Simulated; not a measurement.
# CeTi5, r2SCAN: a self-consistent calculation at fixed positions

Program: an electronic-structure code (development build), plane waves with its own PAW datasets. The cell is a known structure type with other elements put in, at an estimated volume. It was generated, and needn't be a real material.

## Input

Lengths are in Å, energies in eV and positions fractional. Keys for the starting density, mixing and convergence are left out.

```yaml
crystal:
  lattice:
    - [2.67300624, 4.62978163, 0.0]
    - [-2.67300624, 4.62978163, 0.0]
    - [0.0, 0.0, 4.33472257]
  atoms:
    - { symbol: Ce, position: [0.0, 0.0, 0.0] }
    - { symbol: Ti, position: [0.5, 0.5, 0.5] }
    - { symbol: Ti, position: [0.5, 0.0, 0.5] }
    - { symbol: Ti, position: [0.0, 0.5, 0.5] }
    - { symbol: Ti, position: [0.3333, 0.3334, 0.0] }
    - { symbol: Ti, position: [0.6666, 0.6667, 0.0] }
kpoints:
  mp_grid: { grid: [4, 4, 4], shift: [0.0, 0.0, 0.0] }
magnetization:
  spin_polarized: false
scf:
  occupations: { method: fermi_dirac }
  lower_state_search: standard
hamiltonian:
  pseudopotentials: { kind: paw }
  xc: r2scan
basis:
  ecutwfc: 500
```

## Result

- Free energy: -19108.9857 eV per cell, -3184.8310 eV per atom (its zero depends on the PAW datasets)
- Energy extrapolated to zero smearing: -19108.8107 eV per cell
- Valence electrons: 72
- k-points at the start of the run: 21
- Spin: not polarised

Electrons near each atom are the smooth valence density's integral over a sphere (radii in Å: Ce 1.40, Ti 1.40). The spheres may overlap, only waves up to 11 Å⁻¹ are summed, and the values aren't ionic charges.

| Atom | Electrons |
|---|---|
| Ce 1 | 9.46 |
| Ti 2 | 11.24 |
| Ti 3 | 11.24 |
| Ti 4 | 11.24 |
| Ti 5 | 11.23 |
| Ti 6 | 11.23 |

Long-wave Fourier components of the smooth valence density, as its integral over the cell times exp(-iG·r), in electrons:

| h k l | d, Å | Re | Im |
|---|---|---|---|
| 0 1 0 | 4.630 | -11.3 | 0.00 |
| 1 0 0 | 4.630 | -11.3 | 0.00 |
| 1 1 0 | 4.630 | -11.3 | 0.00 |
| 0 0 1 | 4.335 | -1.87 | 0.00 |
| 0 1 1 | 3.164 | 5.00 | 0.00 |
| 0 1 -1 | 3.164 | 5.00 | 0.00 |
| 1 0 1 | 3.164 | 5.00 | 0.00 |
| 1 0 -1 | 3.164 | 5.00 | 0.00 |
| 1 1 1 | 3.164 | 5.01 | 0.00 |
| 1 1 -1 | 3.164 | 5.01 | 0.00 |
| 1 -1 0 | 2.673 | 10.3 | 0.01 |
| 1 2 0 | 2.673 | 10.3 | 0.00 |
| 2 1 0 | 2.673 | 10.3 | 0.00 |
| 0 2 0 | 2.315 | 13.9 | 0.00 |

This state isn't known to be the ground state.
